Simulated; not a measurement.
# DyPd3B, PBE +U: a self-consistent calculation at fixed positions

Program: an electronic-structure code (development build), plane waves with its own PAW datasets. The cell is strained, with displaced atoms. It was generated, and needn't be a real material.

## Input

Lengths are in Å, energies in eV and positions fractional. Keys for the starting density, mixing and convergence are left out.

```yaml
crystal:
  lattice:
    - [3.905804, 0.016677, -0.155839]
    - [0.016677, 3.955704, 0.011525]
    - [-0.155839, 0.011525, 4.14182]
  atoms:
    - { symbol: Dy, position: [0.992692, 0.954799, 0.013047], spin: 5.0 }
    - { symbol: Pd, position: [0.983334, 0.490244, 0.516906], spin: 1.0 }
    - { symbol: Pd, position: [0.479495, 0.976573, 0.46505], spin: 1.0 }
    - { symbol: Pd, position: [0.502286, 0.520095, 0.954489], spin: 1.0 }
    - { symbol: B, position: [0.503871, 0.495976, 0.513265] }
kpoints:
  mp_grid: { grid: [5, 5, 4], shift: [0.5, 0.0, 0.0] }
magnetization:
  spin_polarized: true
scf:
  occupations: { method: fermi_dirac }
hamiltonian:
  pseudopotentials: { kind: paw }
  xc: pbe
  hubbard:
    projectors: all-electron-ortho-atomic
    sites:
      - { species: Dy, l: f, u_eff: 7.09 }
      - { species: Pd, l: d, u_eff: 1.04 }
basis:
  ecutwfc: 420
```

## Result

- Free energy: -31677.4555 eV per cell, -6335.4911 eV per atom (its zero depends on the PAW datasets)
- Energy extrapolated to zero smearing: -31677.4076 eV per cell
- Valence electrons: 77
- k-points at the start of the run: 51
- Spin: collinear
- Total spin moment of the cell: about 5.2 μB

Electrons near each atom are the smooth valence density's integral over a sphere (radii in Å: Dy 1.40, Pd 1.40, B 1.15). The spheres may overlap, only waves up to 11 Å⁻¹ are summed, and the values aren't ionic charges. The spin moments are the program's own, from other spheres that don't overlap.

| Atom | Electrons | Spin moment, μB |
|---|---|---|
| Dy 1 | 18.12 | 5.00 |
| Pd 2 | 18.09 | 0.01 |
| Pd 3 | 18.05 | 0.01 |
| Pd 4 | 18.07 | 0.00 |
| B 5 | 4.17 | 0.00 |

Long-wave Fourier components of the smooth valence density, as its integral over the cell times exp(-iG·r), in electrons:

| h k l | d, Å | Re | Im |
|---|---|---|---|
| 0 0 1 | 4.132 | -1.21 | 1.35 |
| 0 1 0 | 3.955 | -1.58 | 7.07 |
| 1 0 0 | 3.897 | -0.94 | 0.60 |
| 1 0 -1 | 2.951 | 2.82 | 1.62 |
| 0 1 1 | 2.866 | 2.76 | -4.01 |
| 0 1 -1 | 2.849 | 2.11 | 11.6 |
| 1 1 0 | 2.788 | 1.89 | -2.55 |
| 1 -1 0 | 2.764 | 1.67 | -1.90 |
| 1 0 1 | 2.732 | 1.75 | 0.22 |
| 1 1 -1 | 2.368 | 35.0 | 3.18 |
| 1 -1 -1 | 2.363 | 36.4 | -4.05 |
| 1 1 1 | 2.259 | 33.7 | 8.46 |
| 1 -1 1 | 2.237 | 33.4 | 1.67 |
| 0 0 2 | 2.066 | 30.3 | 4.32 |

This state isn't known to be the ground state. An open f shell has many self-consistent states, and a run often ends in a higher one.
